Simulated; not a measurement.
# Te2S2Sm2, PBE: a self-consistent calculation at fixed positions

Program: an electronic-structure code (development build), plane waves with its own PAW datasets. The cell is a known structure type with other elements put in, at an estimated volume. It was generated, and needn't be a real material.

## Input

Lengths are in Å, energies in eV and positions fractional. Keys for the starting density, mixing and convergence are left out.

```yaml
crystal:
  lattice:
    - [4.286684, 0.0, 0.0]
    - [0.0, 4.286684, 0.0]
    - [0.0, 0.0, 7.611264]
  atoms:
    - { symbol: Te, position: [0.75, 0.25, 0.0] }
    - { symbol: Te, position: [0.25, 0.75, 0.0] }
    - { symbol: S, position: [0.25, 0.25, 0.6487] }
    - { symbol: S, position: [0.75, 0.75, 0.3513] }
    - { symbol: Sm, position: [0.25, 0.25, 0.2296] }
    - { symbol: Sm, position: [0.75, 0.75, 0.7704] }
kpoints:
  mp_grid: { grid: [4, 4, 3], shift: [0.5, 0.5, 0.0] }
magnetization:
  spin_polarized: false
scf:
  occupations: { method: fermi_dirac }
  lower_state_search: "off"
hamiltonian:
  pseudopotentials: { kind: paw }
  xc: pbe
basis:
  ecutwfc: 420
```

## Result

- Free energy: -32247.9658 eV per cell, -5374.6610 eV per atom (its zero depends on the PAW datasets)
- Energy extrapolated to zero smearing: -32247.2676 eV per cell
- Valence electrons: 76
- k-points at the start of the run: 6
- Spin: not polarised

Electrons near each atom are the smooth valence density's integral over a sphere (radii in Å: Te 1.40, S 1.32, Sm 1.40). The spheres may overlap, only waves up to 11 Å⁻¹ are summed, and the values aren't ionic charges.

| Atom | Electrons |
|---|---|
| Te 1 | 14.52 |
| Te 2 | 14.52 |
| S 3 | 5.16 |
| S 4 | 5.16 |
| Sm 5 | 13.94 |
| Sm 6 | 13.94 |

Long-wave Fourier components of the smooth valence density, as its integral over the cell times exp(-iG·r), in electrons:

| h k l | d, Å | Re | Im |
|---|---|---|---|
| 0 0 1 | 7.611 | 26.3 | 0.00 |
| 0 0 2 | 3.806 | -0.08 | 0.00 |
| 0 1 1 | 3.735 | -14.8 | 0.00 |
| 0 1 -1 | 3.735 | 14.8 | 0.00 |
| 1 0 1 | 3.735 | -14.8 | 0.00 |
| 1 0 -1 | 3.735 | 14.8 | 0.00 |
| 1 1 0 | 3.031 | -3.81 | 0.00 |
| 1 -1 0 | 3.031 | 3.81 | 0.00 |
| 0 1 2 | 2.846 | -9.01 | 0.00 |
| 0 1 -2 | 2.846 | 9.01 | 0.00 |
| 1 0 2 | 2.846 | -9.01 | 0.00 |
| 1 0 -2 | 2.846 | 9.01 | 0.00 |
| 1 1 1 | 2.816 | 18.4 | 0.00 |
| 1 1 -1 | 2.816 | 18.4 | 0.00 |

This state isn't known to be the ground state.
